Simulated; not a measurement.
# Au12Sn12K4, a composed functional: a self-consistent calculation at fixed positions

Program: an electronic-structure code (development build), plane waves with its own PAW datasets. The cell is disordered. It was generated, and needn't be a real material.

## Input

Lengths are in Å, energies in eV and positions fractional. Keys for the starting density, mixing and convergence are left out.

```yaml
crystal:
  lattice:
    - [9.001614, -0.579553, 1.051788]
    - [-0.434119, 8.966265, 0.317136]
    - [1.492825, 2.668801, 9.037753]
  atoms:
    - { symbol: Au, position: [0.349107, 0.57666, 0.951188] }
    - { symbol: Au, position: [0.411452, 0.470513, 0.231072] }
    - { symbol: Au, position: [0.925548, 0.94129, 0.971551] }
    - { symbol: Au, position: [0.109483, 0.812371, 0.216736] }
    - { symbol: Au, position: [0.770999, 0.216933, 0.725322] }
    - { symbol: Au, position: [0.520223, 0.267957, 0.980552] }
    - { symbol: Au, position: [0.924606, 0.046516, 0.556867] }
    - { symbol: Au, position: [0.713851, 0.458007, 0.078988] }
    - { symbol: Au, position: [0.409233, 0.382776, 0.692636] }
    - { symbol: Au, position: [0.394904, 0.769126, 0.25587] }
    - { symbol: Au, position: [0.058935, 0.578149, 0.911021] }
    - { symbol: Au, position: [0.61638, 0.45125, 0.404529] }
    - { symbol: Sn, position: [0.25783, 0.193176, 0.568285] }
    - { symbol: Sn, position: [0.173951, 0.169656, 0.93218] }
    - { symbol: Sn, position: [0.512307, 0.711615, 0.50832] }
    - { symbol: Sn, position: [0.625942, 0.984387, 0.014603] }
    - { symbol: Sn, position: [0.221835, 0.548345, 0.537532] }
    - { symbol: Sn, position: [0.214605, 0.870422, 0.900775] }
    - { symbol: Sn, position: [0.255107, 0.876701, 0.568378] }
    - { symbol: Sn, position: [0.873711, 0.242392, 0.974653] }
    - { symbol: Sn, position: [0.789742, 0.763662, 0.280637] }
    - { symbol: Sn, position: [0.851187, 0.760224, 0.804718] }
    - { symbol: Sn, position: [0.627001, 0.565924, 0.753172] }
    - { symbol: Sn, position: [0.921547, 0.507364, 0.702783] }
    - { symbol: K, position: [0.972885, 0.436064, 0.379729] }
    - { symbol: K, position: [0.211662, 0.141435, 0.262195] }
    - { symbol: K, position: [0.563723, 0.915206, 0.720307] }
    - { symbol: K, position: [0.619998, 0.092028, 0.310564] }
kpoints:
  mp_grid: { grid: [2, 2, 2], shift: [0.5, 0.0, 0.5] }
magnetization:
  spin_polarized: false
scf:
  occupations: { method: fermi_dirac, width: 0.0621 }
  lower_state_search: "off"
hamiltonian:
  pseudopotentials: { kind: paw }
  xc:
    exchange: { pbe: { weight: 1.0, kappa: 0.674, mu: 0.1234 } }
    correlation: lda
basis:
  ecutwfc: 420
```

## Result

- Free energy: -235066.4695 eV per cell, -8395.2311 eV per atom (its zero depends on the PAW datasets)
- Energy extrapolated to zero smearing: -235066.3946 eV per cell
- Valence electrons: 432
- k-points at the start of the run: 4
- Spin: not polarised

Electrons near each atom are the smooth valence density's integral over a sphere (radii in Å: Au 1.40, Sn 1.40, K 1.40). The spheres may overlap, only waves up to 11 Å⁻¹ are summed, and the values aren't ionic charges.

| Atom | Electrons |
|---|---|
| Au 1 | 17.81 |
| Au 2 | 17.82 |
| Au 3 | 18.03 |
| Au 4 | 17.85 |
| Au 5 | 17.89 |
| Au 6 | 17.85 |
| Au 7 | 17.81 |
| Au 8 | 17.81 |
| Au 9 | 17.98 |
| Au 10 | 17.90 |
| Au 11 | 17.87 |
| Au 12 | 17.83 |
| Sn 13 | 12.23 |
| Sn 14 | 12.32 |
| Sn 15 | 12.49 |
| Sn 16 | 12.36 |
| Sn 17 | 12.38 |
| Sn 18 | 12.33 |
| Sn 19 | 12.28 |
| Sn 20 | 12.39 |
| Sn 21 | 12.26 |
| Sn 22 | 12.36 |
| Sn 23 | 12.47 |
| Sn 24 | 12.50 |
| K 25 | 7.90 |
| K 26 | 7.93 |
| K 27 | 7.99 |
| K 28 | 7.91 |

Long-wave Fourier components of the smooth valence density, as its integral over the cell times exp(-iG·r), in electrons:

| h k l | d, Å | Re | Im |
|---|---|---|---|
| 0 0 1 | 8.681 | 33.9 | 28.8 |
| 1 0 0 | 8.626 | -18.3 | 0.41 |
| 0 1 0 | 8.384 | -36.4 | 13.1 |
| 0 1 1 | 7.446 | 33.8 | -4.80 |
| 1 0 1 | 7.290 | 2.36 | 41.6 |
| 1 -1 0 | 6.714 | 22.7 | -12.0 |
| 1 1 1 | 5.866 | -2.87 | 19.0 |
| 1 1 0 | 5.493 | 70.6 | 15.1 |
| 1 -1 -1 | 5.432 | -6.66 | -15.6 |
| 1 0 -1 | 5.376 | 27.4 | -12.1 |
| 0 1 -1 | 5.202 | -21.9 | -2.42 |
| 1 -1 1 | 5.197 | -21.5 | -23.8 |
| 0 1 2 | 4.546 | 3.45 | -41.3 |
| 1 0 2 | 4.439 | 14.2 | -1.05 |

This state isn't known to be the ground state.
